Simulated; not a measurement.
# S8Sm6, PBE: a self-consistent calculation at fixed positions

Program: an electronic-structure code (development build), plane waves with its own PAW datasets. The cell is a known structure type with other elements put in, then strained and with its atoms displaced. It was generated, and needn't be a real material.

## Input

Lengths are in Å, energies in eV and positions fractional. Keys for the starting density, mixing and convergence are left out.

```yaml
crystal:
  lattice:
    - [-4.318987, 4.304172, 4.497979]
    - [4.432108, -4.149255, 4.456184]
    - [4.402228, 4.232497, -4.343062]
  atoms:
    - { symbol: S, position: [0.171859, 0.165143, 0.162897] }
    - { symbol: S, position: [0.840327, 0.504487, 0.004094] }
    - { symbol: S, position: [0.511087, 0.006022, 0.334291] }
    - { symbol: S, position: [0.008733, 0.840209, 0.501183] }
    - { symbol: S, position: [0.338113, 0.500252, 0.001167] }
    - { symbol: S, position: [0.668239, 0.666911, 0.664546] }
    - { symbol: S, position: [3.1e-05, 0.335665, 0.50766] }
    - { symbol: S, position: [0.501343, 0.998859, 0.841313] }
    - { symbol: Sm, position: [0.25109, 0.629444, 0.375255] }
    - { symbol: Sm, position: [0.374491, 0.24988, 0.627055] }
    - { symbol: Sm, position: [0.749585, 0.878895, 0.123697] }
    - { symbol: Sm, position: [0.132694, 0.748283, 0.887239] }
    - { symbol: Sm, position: [0.627171, 0.36998, 0.25029] }
    - { symbol: Sm, position: [0.870323, 0.117934, 0.751129] }
kpoints:
  mp_grid: { grid: [3, 3, 3], shift: [0.0, 0.0, 0.0] }
magnetization:
  spin_polarized: false
scf:
  occupations: { method: fermi_dirac }
  lower_state_search: "off"
hamiltonian:
  pseudopotentials: { kind: paw }
  xc: pbe
basis:
  ecutwfc: 420
```

## Result

- Free energy: -56684.9965 eV per cell, -4048.9283 eV per atom (its zero depends on the PAW datasets)
- Energy extrapolated to zero smearing: -56682.5497 eV per cell
- Valence electrons: 144
- k-points at the start of the run: 14
- Spin: not polarised

Electrons near each atom are the smooth valence density's integral over a sphere (radii in Å: S 1.32, Sm 1.40). The spheres may overlap, only waves up to 11 Å⁻¹ are summed, and the values aren't ionic charges.

| Atom | Electrons |
|---|---|
| S 1 | 5.30 |
| S 2 | 5.31 |
| S 3 | 5.33 |
| S 4 | 5.30 |
| S 5 | 5.32 |
| S 6 | 5.30 |
| S 7 | 5.31 |
| S 8 | 5.33 |
| Sm 9 | 13.57 |
| Sm 10 | 13.57 |
| Sm 11 | 13.59 |
| Sm 12 | 13.59 |
| Sm 13 | 13.58 |
| Sm 14 | 13.58 |

Long-wave Fourier components of the smooth valence density, as the integral over the cell of the density times exp(-iG·r), in electrons:

| h k l | d, Å | Re | Im |
|---|---|---|---|
| 0 1 0 | 6.365 | 1.26 | 0.11 |
| 1 0 0 | 6.286 | -0.74 | -0.03 |
| 1 0 -1 | 6.208 | 0.00 | -0.20 |
| 0 0 1 | 6.193 | 1.20 | -0.53 |
| 1 -1 0 | 6.080 | -1.43 | 0.56 |
| 0 1 -1 | 6.069 | -0.01 | 0.73 |
| 1 1 -1 | 4.474 | -0.46 | 1.41 |
| 1 -1 -1 | 4.415 | 0.29 | -1.12 |
| 1 -1 1 | 4.266 | -1.68 | 1.51 |
| 1 1 0 | 3.703 | 10.5 | 23.8 |
| 0 1 1 | 3.667 | 10.0 | 22.8 |
| 2 0 -1 | 3.617 | 10.3 | -21.4 |
| 1 0 1 | 3.608 | 9.73 | 21.3 |
| 0 2 -1 | 3.590 | -9.39 | 20.2 |

This state isn't known to be the ground state. Spin polarisation was switched off, and a magnetic state may lie much lower.
